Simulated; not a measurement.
# RuO3La, r2SCAN +U with spin-orbit coupling: a self-consistent calculation at fixed positions

Program: an electronic-structure code (development build), plane waves with its own PAW datasets. The cell is a known structure type with other elements put in, at an estimated volume. It was generated, and needn't be a real material.

## Input

Lengths are in Å, energies in eV and positions fractional. Keys for the starting density, mixing and convergence are left out.

```yaml
crystal:
  lattice:
    - [4.16219809, 0.0, 0.0]
    - [0.0, 4.16219809, 0.0]
    - [0.0, 0.0, 4.16219809]
  atoms:
    - { symbol: Ru, position: [0.0, 0.0, 0.0] }
    - { symbol: O, position: [0.5, 0.0, 0.0] }
    - { symbol: O, position: [0.0, 0.5, 0.0] }
    - { symbol: O, position: [0.0, 0.0, 0.5] }
    - { symbol: La, position: [0.5, 0.5, 0.5] }
kpoints:
  mp_grid: { grid: [4, 4, 4], shift: [0.5, 0.5, 0.5] }
magnetization:
  noncollinear: true
  spin_orbit: true
scf:
  occupations: { method: fermi_dirac, width: 0.0519 }
hamiltonian:
  pseudopotentials: { kind: paw_fr }
  xc: r2scan
  hubbard:
    projectors: all-electron-ortho-atomic
    sites: [{ species: Ru, l: d, u_eff: 1.33 }]
basis:
  ecutwfc: 500
```

## Result

- Free energy: -13842.0392 eV per cell, -2768.4078 eV per atom (its zero depends on the PAW datasets)
- Energy extrapolated to zero smearing: -13842.0196 eV per cell
- Valence electrons: 45
- k-points at the start of the run: 4
- Spin: spinor wavefunctions, with every site's spin moment under 0.01 μB

Electrons near each atom are the smooth valence density's integral over a sphere (radii in Å: Ru 1.40, O 0.95, La 1.40). The spheres may overlap, only waves up to 11 Å⁻¹ are summed, and the values aren't ionic charges.

| Atom | Electrons |
|---|---|
| Ru 1 | 15.25 |
| O 2 | 5.65 |
| O 3 | 5.65 |
| O 4 | 5.65 |
| La 5 | 7.93 |

Eigenvalues of the Hubbard occupation matrices (spin and orbital together):

- Ru 1 4d: 0.33 0.33 0.33 0.33 0.81 0.81 0.90 0.90 0.90 0.90

Long-wave Fourier components of the smooth valence density, as the integral over the cell of the density times exp(-iG·r), in electrons:

| h k l | d, Å | Re | Im |
|---|---|---|---|
| 0 0 1 | 4.162 | 11.2 | 0.00 |
| 0 1 0 | 4.162 | 11.2 | 0.00 |
| 1 0 0 | 4.162 | 11.2 | 0.00 |
| 0 1 1 | 2.943 | 8.71 | 0.00 |
| 0 1 -1 | 2.943 | 8.71 | 0.00 |
| 1 0 1 | 2.943 | 8.71 | 0.00 |
| 1 0 -1 | 2.943 | 8.71 | 0.00 |
| 1 1 0 | 2.943 | 8.71 | 0.00 |
| 1 -1 0 | 2.943 | 8.71 | 0.00 |
| 1 1 1 | 2.403 | -6.23 | 0.00 |
| 1 1 -1 | 2.403 | -6.23 | 0.00 |
| 1 -1 1 | 2.403 | -6.23 | 0.00 |
| 1 -1 -1 | 2.403 | -6.23 | 0.00 |
| 0 0 2 | 2.081 | 17.2 | 0.00 |

A later search on this cell and these settings reached a state 31 meV per atom lower, so the state above isn't the ground state.
